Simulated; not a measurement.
# Te2Mg7, PBE0: a self-consistent calculation at fixed positions

Program: an electronic-structure code (development build), plane waves with its own PAW datasets. The cell is a known structure type with other elements put in, then strained and with its atoms displaced. It was generated, and needn't be a real material.

## Input

Lengths are in Å, energies in eV and positions fractional. Keys for the starting density, mixing and convergence are left out.

```yaml
crystal:
  lattice:
    - [7.770401, 0.002651, 0.000833]
    - [-3.882905, 6.731594, 0.001077]
    - [0.00039, 0.000807, 3.633336]
  atoms:
    - { symbol: Te, position: [0.32541, 0.664025, 0.505003] }
    - { symbol: Te, position: [0.667295, 0.334157, 0.497948] }
    - { symbol: Mg, position: [0.598908, 0.004595, 0.000234] }
    - { symbol: Mg, position: [0.408995, 0.399018, 0.992873] }
    - { symbol: Mg, position: [0.993393, 0.597671, 0.000267] }
    - { symbol: Mg, position: [0.241169, 0.001449, 0.495897] }
    - { symbol: Mg, position: [0.751844, 0.756345, 0.495191] }
    - { symbol: Mg, position: [0.005675, 0.24787, 0.498161] }
    - { symbol: Mg, position: [0.994129, 0.997314, 0.98648] }
kpoints:
  mp_grid: { grid: [2, 2, 3], shift: [0, 0, 0] }
magnetization:
  spin_polarized: false
scf:
  occupations: { method: gaussian, width: 0.0428 }
hamiltonian:
  pseudopotentials: { kind: paw }
  xc: pbe0
basis:
  ecutwfc: 420
```

## Result

The hybrid ran on the mesh above. Its free energy and density were then corrected to a 3×3×5 mesh, by adding the change that a PBE run showed between the two meshes.

- Free energy: -27436.8825 eV per cell, -3048.5425 eV per atom (its zero depends on the PAW datasets)
- Valence electrons: 102
- k-points at the start of the run: 8
- Spin: not polarised

Electrons near each atom are the smooth valence density's integral over a sphere (radii in Å: Te 1.40, Mg 1.40). The spheres may overlap, only waves up to 11 Å⁻¹ are summed, and the values aren't ionic charges.

| Atom | Electrons |
|---|---|
| Te 1 | 14.24 |
| Te 2 | 14.26 |
| Mg 3 | 8.89 |
| Mg 4 | 8.90 |
| Mg 5 | 8.91 |
| Mg 6 | 8.99 |
| Mg 7 | 9.01 |
| Mg 8 | 8.99 |
| Mg 9 | 9.26 |

Long-wave Fourier components of the smooth valence density, as its integral over the cell times exp(-iG·r), in electrons:

| h k l | d, Å | Re | Im |
|---|---|---|---|
| 0 1 0 | 6.733 | -1.30 | -0.41 |
| 1 0 0 | 6.732 | -0.53 | 0.48 |
| 1 -1 0 | 6.728 | -0.87 | -0.82 |
| 1 1 0 | 3.888 | 13.0 | 2.13 |
| 1 -2 0 | 3.886 | 13.7 | 1.85 |
| 2 -1 0 | 3.885 | 13.3 | -0.11 |
| 0 0 1 | 3.633 | -14.0 | 0.67 |
| 0 2 0 | 3.366 | 2.09 | 0.02 |
| 2 0 0 | 3.366 | 1.52 | -0.83 |
| 2 -2 0 | 3.364 | 2.38 | -0.50 |
| 0 1 1 | 3.198 | 5.10 | 0.01 |
| 1 0 1 | 3.198 | 4.74 | 1.51 |
| 1 -1 -1 | 3.197 | 5.25 | -1.35 |
| 1 -1 1 | 3.197 | 4.31 | -0.08 |

This state isn't known to be the ground state.
